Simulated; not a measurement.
# Ag2Ga2Se4, PBE: a self-consistent calculation at fixed positions

Program: an electronic-structure code (development build), plane waves with its own PAW datasets. The cell matches entry 1509351 of the Crystallography Open Database, at 0.994 times its volume per atom.

## Input

Lengths are in Å, energies in eV and positions fractional. Keys for the starting density, mixing and convergence are left out.

```yaml
crystal:
  lattice:
    - [0.0, 5.96183, 0.0]
    - [5.96183, 0.0, 0.0]
    - [2.980915, 2.980915, -5.429827]
  atoms:
    - { symbol: Ag, position: [0.0, 0.0, 0.0] }
    - { symbol: Ag, position: [0.75, 0.25, 0.5] }
    - { symbol: Ga, position: [0.5, 0.5, 0.0] }
    - { symbol: Ga, position: [0.25, 0.75, 0.5] }
    - { symbol: Se, position: [0.375, 0.395, 0.75] }
    - { symbol: Se, position: [0.605, 0.125, 0.25] }
    - { symbol: Se, position: [0.875, 0.855, 0.75] }
    - { symbol: Se, position: [0.145, 0.625, 0.25] }
kpoints:
  mp_grid: { grid: [4, 4, 4], shift: [0.0, 0.0, 0.5] }
magnetization:
  spin_polarized: false
scf:
  occupations: { method: fermi_dirac }
  lower_state_search: "off"
hamiltonian:
  pseudopotentials: { kind: paw }
  xc: pbe
basis:
  ecutwfc: 420
```

## Result

- Free energy: -44626.9215 eV per cell, -5578.3652 eV per atom (its zero depends on the PAW datasets)
- Energy extrapolated to zero smearing: -44626.9212 eV per cell
- Valence electrons: 128
- k-points at the start of the run: 11
- Spin: not polarised

Electrons near each atom are the smooth valence density's integral over a sphere (radii in Å: Ag 1.40, Ga 1.40, Se 1.40). The spheres may overlap, only waves up to 11 Å⁻¹ are summed, and the values aren't ionic charges.

| Atom | Electrons |
|---|---|
| Ag 1 | 18.16 |
| Ag 2 | 18.16 |
| Ga 3 | 12.09 |
| Ga 4 | 12.09 |
| Se 5 | 15.12 |
| Se 6 | 15.12 |
| Se 7 | 15.12 |
| Se 8 | 15.12 |

Long-wave Fourier components of the smooth valence density, as its integral over the cell times exp(-iG·r), in electrons:

| h k l | d, Å | Re | Im |
|---|---|---|---|
| 0 1 0 | 5.226 | 2.77 | -2.77 |
| 0 1 1 | 5.226 | 2.77 | 2.77 |
| 1 0 0 | 5.226 | 2.77 | 2.77 |
| 1 0 1 | 5.226 | 2.77 | -2.77 |
| 1 1 0 | 3.330 | 46.1 | 46.0 |
| 1 1 2 | 3.330 | 46.1 | -46.0 |
| 1 -1 1 | 3.330 | 46.1 | 46.0 |
| 1 -1 -1 | 3.330 | 46.1 | -46.0 |
| 0 1 2 | 3.094 | 5.79 | -5.79 |
| 0 1 -1 | 3.094 | 5.79 | 5.79 |
| 1 0 2 | 3.094 | 5.79 | 5.79 |
| 1 0 -1 | 3.094 | 5.79 | -5.79 |
| 0 2 1 | 2.981 | 0.50 | 0.00 |
| 2 0 1 | 2.981 | 0.50 | 0.00 |

This state isn't known to be the ground state.
